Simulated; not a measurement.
# RuSi3La, LDA: a self-consistent calculation at fixed positions

Program: an electronic-structure code (development build), plane waves with its own PAW datasets. The cell is a known structure type with other elements put in, then strained and with its atoms displaced. It was generated, and needn't be a real material.

## Input

Lengths are in Å, energies in eV and positions fractional. Keys for the starting density, mixing and convergence are left out.

```yaml
crystal:
  lattice:
    - [0.072957, 4.242708, -0.124227]
    - [4.252119, 0.072957, -0.044107]
    - [2.213207, 2.30054, -5.12254]
  atoms:
    - { symbol: Ru, position: [0.992798, 0.005119, 0.024621] }
    - { symbol: Si, position: [0.77681, 0.771672, 0.477509] }
    - { symbol: Si, position: [0.613258, 0.118206, 0.775776] }
    - { symbol: Si, position: [0.156698, 0.628375, 0.78802] }
    - { symbol: La, position: [0.361344, 0.386936, 0.290369] }
kpoints:
  mp_grid: { grid: [5, 5, 4], shift: [0.0, 0.0, 0.5] }
magnetization:
  spin_polarized: false
scf:
  occupations: { method: fermi_dirac }
  lower_state_search: "off"
hamiltonian:
  pseudopotentials: { kind: paw }
  xc: lda
basis:
  ecutwfc: 420
```

## Result

- Free energy: -13663.7772 eV per cell, -2732.7554 eV per atom (its zero depends on the PAW datasets)
- Energy extrapolated to zero smearing: -13663.7385 eV per cell
- Valence electrons: 39
- k-points at the start of the run: 50
- Spin: not polarised

Electrons near each atom are the smooth valence density's integral over a sphere (radii in Å: Ru 1.40, Si 1.40, La 1.40). The spheres may overlap, only waves up to 11 Å⁻¹ are summed, and the values aren't ionic charges.

| Atom | Electrons |
|---|---|
| Ru 1 | 15.53 |
| Si 2 | 3.66 |
| Si 3 | 3.48 |
| Si 4 | 3.50 |
| La 5 | 8.28 |

Long-wave Fourier components of the smooth valence density, as its integral over the cell times exp(-iG·r), in electrons:

| h k l | d, Å | Re | Im |
|---|---|---|---|
| 0 0 1 | 5.031 | 9.75 | -4.62 |
| 1 0 1 | 3.986 | 8.75 | 0.99 |
| 0 1 1 | 3.942 | 8.98 | 1.37 |
| 0 1 0 | 3.889 | 7.75 | -2.20 |
| 1 0 0 | 3.827 | 7.99 | -2.35 |
| 1 1 1 | 3.051 | 12.7 | -1.99 |
| 1 -1 0 | 2.951 | 12.3 | 1.49 |
| 1 0 2 | 2.706 | 11.7 | -0.22 |
| 1 1 2 | 2.675 | 5.32 | -6.61 |
| 0 1 2 | 2.658 | 10.9 | -1.55 |
| 0 1 -1 | 2.609 | 10.6 | -1.35 |
| 1 -1 1 | 2.575 | 6.96 | -4.85 |
| 1 0 -1 | 2.559 | 10.3 | -0.17 |
| 1 1 0 | 2.548 | 7.57 | 4.24 |

This state isn't known to be the ground state.
